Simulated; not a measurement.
# Mg4Ag3Zn, PBEsol with spin-orbit coupling: a self-consistent calculation at fixed positions

Program: an electronic-structure code (development build), plane waves with its own PAW datasets. The cell is a crystal's, with a point defect. It was generated, and needn't be a real material.

## Input

Lengths are in Å, energies in eV and positions fractional. Keys for the starting density, mixing and convergence are left out.

```yaml
crystal:
  lattice:
    - [6.437157, 3.206349, 0.037189]
    - [-0.006982, 6.426662, 0.010415]
    - [0.015991, 0.005207, 3.219594]
  atoms:
    - { symbol: Mg, position: [0.25556, 0.129254, 0.469269] }
    - { symbol: Mg, position: [0.247511, 0.613881, 0.488468] }
    - { symbol: Mg, position: [0.748025, 0.366534, 0.486354] }
    - { symbol: Mg, position: [0.752229, 0.866699, 0.503435] }
    - { symbol: Ag, position: [0.993628, 0.999653, 0.00536] }
    - { symbol: Ag, position: [0.998231, 0.507552, 0.000204] }
    - { symbol: Ag, position: [0.507371, 0.250208, 0.017785] }
    - { symbol: Zn, position: [0.497286, 0.765024, 0.020218] }
kpoints:
  mp_grid: { grid: [3, 3, 6], shift: [0.5, 0.5, 0.5] }
magnetization:
  noncollinear: true
  spin_orbit: true
scf:
  occupations: { method: fermi_dirac }
hamiltonian:
  pseudopotentials: { kind: paw_fr }
  xc: pbesol
basis:
  ecutwfc: 420
```

## Result

- Free energy: -33504.4958 eV per cell, -4188.0620 eV per atom (its zero depends on the PAW datasets)
- Energy extrapolated to zero smearing: -33504.4658 eV per cell
- Valence electrons: 109
- k-points at the start of the run: 27
- Spin: spinor wavefunctions, with every site's spin moment under 0.01 μB

Electrons near each atom are the smooth valence density's integral over a sphere (radii in Å: Mg 1.40, Ag 1.40, Zn 1.40). The spheres may overlap, only waves up to 11 Å⁻¹ are summed, and the values aren't ionic charges.

| Atom | Electrons |
|---|---|
| Mg 1 | 9.13 |
| Mg 2 | 9.12 |
| Mg 3 | 9.13 |
| Mg 4 | 9.18 |
| Ag 5 | 18.18 |
| Ag 6 | 18.21 |
| Ag 7 | 18.23 |
| Zn 8 | 11.27 |

Long-wave Fourier components of the smooth valence density, as its integral over the cell times exp(-iG·r), in electrons:

| h k l | d, Å | Re | Im |
|---|---|---|---|
| 1 0 0 | 6.440 | 6.15 | 1.50 |
| 0 1 0 | 5.756 | 0.43 | -5.94 |
| 1 1 0 | 5.746 | -0.80 | 8.55 |
| 1 -1 0 | 3.574 | -1.26 | -5.12 |
| 2 1 0 | 3.567 | -0.05 | -1.97 |
| 2 0 0 | 3.220 | 19.1 | 0.74 |
| 0 0 1 | 3.220 | 19.2 | -5.50 |
| 1 2 0 | 3.213 | 19.2 | -4.72 |
| 1 0 1 | 2.891 | 2.91 | 2.97 |
| 0 2 0 | 2.878 | 3.19 | 0.49 |
| 2 2 0 | 2.873 | 5.15 | 2.50 |
| 1 0 -1 | 2.868 | 5.54 | -1.12 |
| 1 1 1 | 2.817 | -0.18 | 3.61 |
| 0 1 -1 | 2.812 | 2.76 | -2.37 |

This state isn't known to be the ground state.
